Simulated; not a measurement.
# Si2Pt2Th, a composed functional: a self-consistent calculation at fixed positions

Program: an electronic-structure code (development build), plane waves with its own PAW datasets. The cell matches entry 1538199 of the Crystallography Open Database, at 0.972 times its volume per atom.

## Input

Lengths are in Å, energies in eV and positions fractional. Keys for the starting density, mixing and convergence are left out.

```yaml
crystal:
  lattice:
    - [0.0, 4.21505, 0.0]
    - [4.21505, 0.0, 0.0]
    - [2.107525, 2.107525, -4.846153]
  atoms:
    - { symbol: Si, position: [0.375, 0.375, 0.25] }
    - { symbol: Si, position: [0.625, 0.625, 0.75] }
    - { symbol: Pt, position: [0.75, 0.25, 0.5] }
    - { symbol: Pt, position: [0.25, 0.75, 0.5] }
    - { symbol: Th, position: [0.0, 0.0, 0.0] }
kpoints:
  mp_grid: { grid: [5, 5, 4], shift: [0.0, 0.0, 0.5] }
magnetization:
  spin_polarized: false
scf:
  occupations: { method: fermi_dirac }
  lower_state_search: "off"
hamiltonian:
  pseudopotentials: { kind: paw }
  xc: { exchange: pbe, correlation: pbe }
basis:
  ecutwfc: 420
```

## Result

- Free energy: -39556.2401 eV per cell, -7911.2480 eV per atom (its zero depends on the PAW datasets)
- Energy extrapolated to zero smearing: -39556.1954 eV per cell
- Valence electrons: 56
- k-points at the start of the run: 30
- Spin: not polarised

Electrons near each atom are the smooth valence density's integral over a sphere (radii in Å: Si 1.40, Pt 1.40, Th 1.40). The spheres may overlap, only waves up to 11 Å⁻¹ are summed, and the values aren't ionic charges.

| Atom | Electrons |
|---|---|
| Si 1 | 3.95 |
| Si 2 | 3.95 |
| Pt 3 | 17.35 |
| Pt 4 | 17.35 |
| Th 5 | 8.56 |

Long-wave Fourier components of the smooth valence density, as its integral over the cell times exp(-iG·r), in electrons:

| h k l | d, Å | Re | Im |
|---|---|---|---|
| 0 0 1 | 4.846 | -21.8 | 0.00 |
| 0 1 0 | 3.865 | 3.16 | 0.00 |
| 0 1 1 | 3.865 | 3.16 | 0.00 |
| 1 0 0 | 3.865 | 3.16 | 0.00 |
| 1 0 1 | 3.865 | 3.16 | 0.00 |
| 1 1 1 | 2.981 | -15.8 | 0.00 |
| 1 -1 0 | 2.981 | -15.8 | 0.00 |
| 0 1 2 | 2.564 | 3.41 | 0.00 |
| 0 1 -1 | 2.564 | 3.41 | 0.00 |
| 1 0 2 | 2.564 | 3.41 | 0.00 |
| 1 0 -1 | 2.564 | 3.41 | 0.00 |
| 1 1 0 | 2.539 | 20.7 | 0.00 |
| 1 1 2 | 2.539 | 20.7 | 0.00 |
| 1 -1 1 | 2.539 | 20.7 | 0.00 |

This state isn't known to be the ground state.
